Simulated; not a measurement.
# CoLiRb2Br6, r2SCAN: a self-consistent calculation at fixed positions

Program: an electronic-structure code (development build), plane waves with its own PAW datasets. The cell is a known structure type with other elements put in, at an estimated volume. It was generated, and needn't be a real material.

## Input

Lengths are in Å, energies in eV and positions fractional. Keys for the starting density, mixing and convergence are left out.

```yaml
crystal:
  lattice:
    - [0.0, 5.02245956, 5.02245956]
    - [5.02245956, 0.0, 5.02245956]
    - [5.02245956, 5.02245956, 0.0]
  atoms:
    - { symbol: Co, position: [0.0, 0.0, 0.0], spin: 4.0 }
    - { symbol: Li, position: [0.5, 0.5, 0.5] }
    - { symbol: Rb, position: [0.25, 0.25, 0.25] }
    - { symbol: Rb, position: [0.75, 0.75, 0.75] }
    - { symbol: Br, position: [0.760828382, 0.239171618, 0.239171618] }
    - { symbol: Br, position: [0.239171618, 0.760828382, 0.760828382] }
    - { symbol: Br, position: [0.239171618, 0.760828382, 0.239171618] }
    - { symbol: Br, position: [0.760828382, 0.239171618, 0.760828382] }
    - { symbol: Br, position: [0.239171618, 0.239171618, 0.760828382] }
    - { symbol: Br, position: [0.760828382, 0.760828382, 0.239171618] }
kpoints:
  mp_grid: { grid: [3, 3, 3], shift: [0.0, 0.0, 0.0] }
magnetization:
  spin_polarized: true
scf:
  occupations: { method: fermi_dirac }
hamiltonian:
  pseudopotentials: { kind: paw }
  xc: r2scan
basis:
  ecutwfc: 500
```

## Result

- Free energy: -28662.7671 eV per cell, -2866.2767 eV per atom (its zero depends on the PAW datasets)
- Energy extrapolated to zero smearing: -28662.7654 eV per cell
- Valence electrons: 80
- k-points at the start of the run: 14 (the crystal's symmetry wasn't imposed)
- Spin: collinear, with every site's spin moment under 0.01 μB

Electrons near each atom are the smooth valence density's integral over a sphere (radii in Å: Co 1.39, Li 1.40, Rb 1.40, Br 1.40). The spheres may overlap, only waves up to 11 Å⁻¹ are summed, and the values aren't ionic charges.

| Atom | Electrons |
|---|---|
| Co 1 | 16.69 |
| Li 2 | 2.67 |
| Rb 3 | 7.46 |
| Rb 4 | 7.46 |
| Br 5 | 6.17 |
| Br 6 | 6.17 |
| Br 7 | 6.17 |
| Br 8 | 6.17 |
| Br 9 | 6.17 |
| Br 10 | 6.17 |

Long-wave Fourier components of the smooth valence density, as its integral over the cell times exp(-iG·r), in electrons:

| h k l | d, Å | Re | Im |
|---|---|---|---|
| 0 0 1 | 5.799 | 15.2 | 0.00 |
| 0 1 0 | 5.799 | 15.2 | 0.00 |
| 1 0 0 | 5.799 | 15.2 | 0.00 |
| 1 1 1 | 5.799 | 15.2 | 0.00 |
| 0 1 1 | 5.022 | 14.5 | 0.00 |
| 1 0 1 | 5.022 | 14.5 | 0.00 |
| 1 1 0 | 5.022 | 14.5 | 0.00 |
| 0 1 -1 | 3.551 | 17.9 | 0.00 |
| 1 0 -1 | 3.551 | 17.9 | 0.00 |
| 1 1 2 | 3.551 | 17.9 | 0.00 |
| 1 2 1 | 3.551 | 17.9 | 0.00 |
| 1 -1 0 | 3.551 | 17.9 | 0.00 |
| 2 1 1 | 3.551 | 17.9 | 0.00 |
| 0 1 2 | 3.029 | 10.4 | 0.00 |

This state isn't known to be the ground state.
